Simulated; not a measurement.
# Ag4O2Pr2Se2Cl2, r2SCAN: a self-consistent calculation at fixed positions

Program: an electronic-structure code (development build), plane waves with its own PAW datasets. The cell is a stack of two films. It was generated, and needn't be a real material.

## Input

Lengths are in Å, energies in eV and positions fractional. Keys for the starting density, mixing and convergence are left out.

```yaml
crystal:
  lattice:
    - [4.528133, 0.002942, -0.004117]
    - [0.002942, 4.535173, 0.001055]
    - [-0.011606, 0.002973, 12.811795]
  atoms:
    - { symbol: Ag, position: [0.028568, 0.184037, 0.15571] }
    - { symbol: Ag, position: [0.529338, 0.222353, 0.339671] }
    - { symbol: Ag, position: [0.020052, 0.698129, 0.343712] }
    - { symbol: Ag, position: [0.542939, 0.687239, 0.152552] }
    - { symbol: O, position: [0.295547, 0.457601, 0.236614] }
    - { symbol: O, position: [0.796345, 0.946694, 0.057231] }
    - { symbol: Pr, position: [0.199213, 0.654981, 0.58466] }
    - { symbol: Pr, position: [0.694551, 0.16459, 0.914238] }
    - { symbol: Se, position: [0.192608, 0.104853, 0.478849] }
    - { symbol: Se, position: [0.690072, 0.635054, 0.490894] }
    - { symbol: Cl, position: [0.170444, 0.676222, 0.850512] }
    - { symbol: Cl, position: [0.673102, 0.185544, 0.674186] }
kpoints:
  mp_grid: { grid: [4, 4, 2], shift: [0.5, 0.0, 0.0] }
magnetization:
  spin_polarized: false
scf:
  occupations: { method: fermi_dirac, width: 0.0314 }
  lower_state_search: standard
hamiltonian:
  pseudopotentials: { kind: paw }
  xc: r2scan
basis:
  ecutwfc: 500
```

## Result

- Free energy: -58575.0943 eV per cell, -4881.2579 eV per atom (its zero depends on the PAW datasets)
- Energy extrapolated to zero smearing: -58575.0383 eV per cell
- Valence electrons: 160
- k-points at the start of the run: 16
- Spin: not polarised

Electrons near each atom are the smooth valence density's integral over a sphere (radii in Å: Ag 1.40, O 0.95, Pr 1.40, Se 1.40, Cl 1.28). The spheres may overlap, only waves up to 11 Å⁻¹ are summed, and the values aren't ionic charges.

| Atom | Electrons |
|---|---|
| Ag 1 | 18.28 |
| Ag 2 | 18.24 |
| Ag 3 | 18.17 |
| Ag 4 | 18.39 |
| O 5 | 5.80 |
| O 6 | 5.73 |
| Pr 7 | 10.74 |
| Pr 8 | 10.45 |
| Se 9 | 15.45 |
| Se 10 | 15.44 |
| Cl 11 | 6.19 |
| Cl 12 | 6.22 |

Long-wave Fourier components of the smooth valence density, as its integral over the cell times exp(-iG·r), in electrons:

| h k l | d, Å | Re | Im |
|---|---|---|---|
| 0 0 1 | 12.812 | -23.5 | -48.6 |
| 0 0 2 | 6.406 | 5.71 | 0.83 |
| 0 1 0 | 4.535 | -1.01 | 1.39 |
| 1 0 0 | 4.528 | 0.18 | 2.24 |
| 0 1 1 | 4.276 | 8.00 | -3.41 |
| 0 1 -1 | 4.275 | 10.6 | -10.8 |
| 1 0 -1 | 4.272 | 1.75 | 13.3 |
| 0 0 3 | 4.271 | -23.4 | -1.70 |
| 1 0 1 | 4.267 | -3.74 | 13.3 |
| 0 1 2 | 3.702 | 15.1 | 7.67 |
| 1 0 -2 | 3.701 | 3.10 | 6.56 |
| 0 1 -2 | 3.701 | 3.66 | 6.52 |
| 1 0 2 | 3.695 | 2.41 | 6.36 |
| 1 1 0 | 3.206 | 5.93 | 4.31 |

This state isn't known to be the ground state.
